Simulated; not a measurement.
# Ni3Ta, PBE: a self-consistent calculation at fixed positions

Program: an electronic-structure code (development build), plane waves with its own PAW datasets. The cell is a known structure type with other elements put in, at an estimated volume. It was generated, and needn't be a real material.

## Input

Lengths are in Å, energies in eV and positions fractional. Keys for the starting density, mixing and convergence are left out.

```yaml
crystal:
  lattice:
    - [3.651715, 0.0, 0.0]
    - [0.0, 3.651715, 0.0]
    - [0.0, 0.0, 3.651715]
  atoms:
    - { symbol: Ni, position: [0.0, 0.5, 0.5] }
    - { symbol: Ni, position: [0.5, 0.0, 0.5] }
    - { symbol: Ni, position: [0.5, 0.5, 0.0] }
    - { symbol: Ta, position: [0.0, 0.0, 0.0] }
kpoints:
  mp_grid: { grid: [5, 5, 5], shift: [0.5, 0.5, 0.5] }
magnetization:
  spin_polarized: false
scf:
  occupations: { method: gaussian, width: 0.2477 }
  lower_state_search: "off"
hamiltonian:
  pseudopotentials: { kind: paw }
  xc: pbe
basis:
  ecutwfc: 420
```

## Result

- Free energy: -27452.3020 eV per cell, -6863.0755 eV per atom (its zero depends on the PAW datasets)
- Energy extrapolated to zero smearing: -27452.2080 eV per cell
- Valence electrons: 67
- k-points at the start of the run: 10
- Spin: not polarised

Electrons near each atom are the smooth valence density's integral over a sphere (radii in Å: Ni 1.38, Ta 1.40). The spheres may overlap, only waves up to 11 Å⁻¹ are summed, and the values aren't ionic charges.

| Atom | Electrons |
|---|---|
| Ni 1 | 18.07 |
| Ni 2 | 18.07 |
| Ni 3 | 18.07 |
| Ta 4 | 11.56 |

Long-wave Fourier components of the smooth valence density, as the integral over the cell of the density times exp(-iG·r), in electrons:

| h k l | d, Å | Re | Im |
|---|---|---|---|
| 0 0 1 | 3.652 | -6.79 | 0.00 |
| 0 1 0 | 3.652 | -6.79 | 0.00 |
| 1 0 0 | 3.652 | -6.79 | 0.00 |
| 0 1 1 | 2.582 | -7.20 | 0.00 |
| 0 1 -1 | 2.582 | -7.20 | 0.00 |
| 1 0 1 | 2.582 | -7.20 | 0.00 |
| 1 0 -1 | 2.582 | -7.20 | 0.00 |
| 1 1 0 | 2.582 | -7.20 | 0.00 |
| 1 -1 0 | 2.582 | -7.20 | 0.00 |
| 1 1 1 | 2.108 | 36.4 | 0.00 |
| 1 1 -1 | 2.108 | 36.4 | 0.00 |
| 1 -1 1 | 2.108 | 36.4 | 0.00 |
| 1 -1 -1 | 2.108 | 36.4 | 0.00 |
| 0 0 2 | 1.826 | 31.7 | 0.00 |

This state isn't known to be the ground state. Spin polarisation was switched off, and a magnetic state may lie much lower.
